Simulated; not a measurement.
# S7KC2In, r2SCAN: a self-consistent calculation at fixed positions

Program: an electronic-structure code (development build), plane waves with its own PAW datasets. The cell is a known structure type with other elements put in, at an estimated volume. It was generated, and needn't be a real material.

## Input

Lengths are in Å, energies in eV and positions fractional. Keys for the starting density, mixing and convergence are left out.

```yaml
crystal:
  lattice:
    - [4.293691, 4.891282, 0.0]
    - [4.293691, -4.891282, 0.0]
    - [0.959424, 0.0, -6.122589]
  atoms:
    - { symbol: S, position: [0.7083, 0.6281, 0.296] }
    - { symbol: S, position: [0.3719, 0.2917, 0.704] }
    - { symbol: S, position: [0.8905, 0.5137, 0.824] }
    - { symbol: S, position: [0.4863, 0.1095, 0.176] }
    - { symbol: K, position: [0.916, 0.084, 0.5] }
    - { symbol: C, position: [0.9627, 0.6395, 0.0868] }
    - { symbol: C, position: [0.3605, 0.0373, 0.9132] }
    - { symbol: In, position: [0.5, 0.5, 0.0] }
    - { symbol: S, position: [0.0375, 0.9625, 0.0] }
    - { symbol: S, position: [0.1772, 0.5294, 0.2538] }
    - { symbol: S, position: [0.4706, 0.8228, 0.7462] }
kpoints:
  mp_grid: { grid: [3, 3, 3], shift: [0.5, 0.5, 0.0] }
magnetization:
  spin_polarized: false
scf:
  occupations: { method: fermi_dirac, width: 0.0416 }
  lower_state_search: "off"
hamiltonian:
  pseudopotentials: { kind: paw }
  xc: r2scan
basis:
  ecutwfc: 500
```

## Result

- Free energy: -13995.9261 eV per cell, -1272.3569 eV per atom (its zero depends on the PAW datasets)
- Energy extrapolated to zero smearing: -13995.8861 eV per cell
- Valence electrons: 72
- k-points at the start of the run: 10
- Spin: not polarised

Electrons near each atom are the smooth valence density's integral over a sphere (radii in Å: S 1.32, K 1.40, C 1.06, In 1.40). The spheres may overlap, only waves up to 11 Å⁻¹ are summed, and the values aren't ionic charges.

| Atom | Electrons |
|---|---|
| S 1 | 5.24 |
| S 2 | 5.24 |
| S 3 | 5.19 |
| S 4 | 5.19 |
| K 5 | 7.80 |
| C 6 | 3.56 |
| C 7 | 3.56 |
| In 8 | 11.51 |
| S 9 | 5.15 |
| S 10 | 5.25 |
| S 11 | 5.25 |

Long-wave Fourier components of the smooth valence density, as its integral over the cell times exp(-iG·r), in electrons:

| h k l | d, Å | Re | Im |
|---|---|---|---|
| 0 1 0 | 6.409 | -7.18 | 0.64 |
| 1 0 0 | 6.409 | -7.18 | -0.64 |
| 0 0 1 | 6.123 | 15.6 | 0.00 |
| 1 -1 0 | 4.891 | 10.7 | -4.78 |
| 0 1 1 | 4.711 | -7.49 | 8.48 |
| 1 0 1 | 4.711 | -7.49 | -8.48 |
| 1 1 0 | 4.242 | 2.47 | 0.00 |
| 0 1 -1 | 4.189 | -12.1 | 1.15 |
| 1 0 -1 | 4.189 | -12.1 | -1.15 |
| 1 -1 1 | 3.821 | 3.21 | -12.3 |
| 1 -1 -1 | 3.821 | 3.21 | -12.3 |
| 1 1 1 | 3.771 | 7.44 | 0.00 |
| 1 1 -1 | 3.259 | -3.80 | 0.00 |
| 0 2 0 | 3.205 | 16.2 | -9.95 |

This state isn't known to be the ground state.
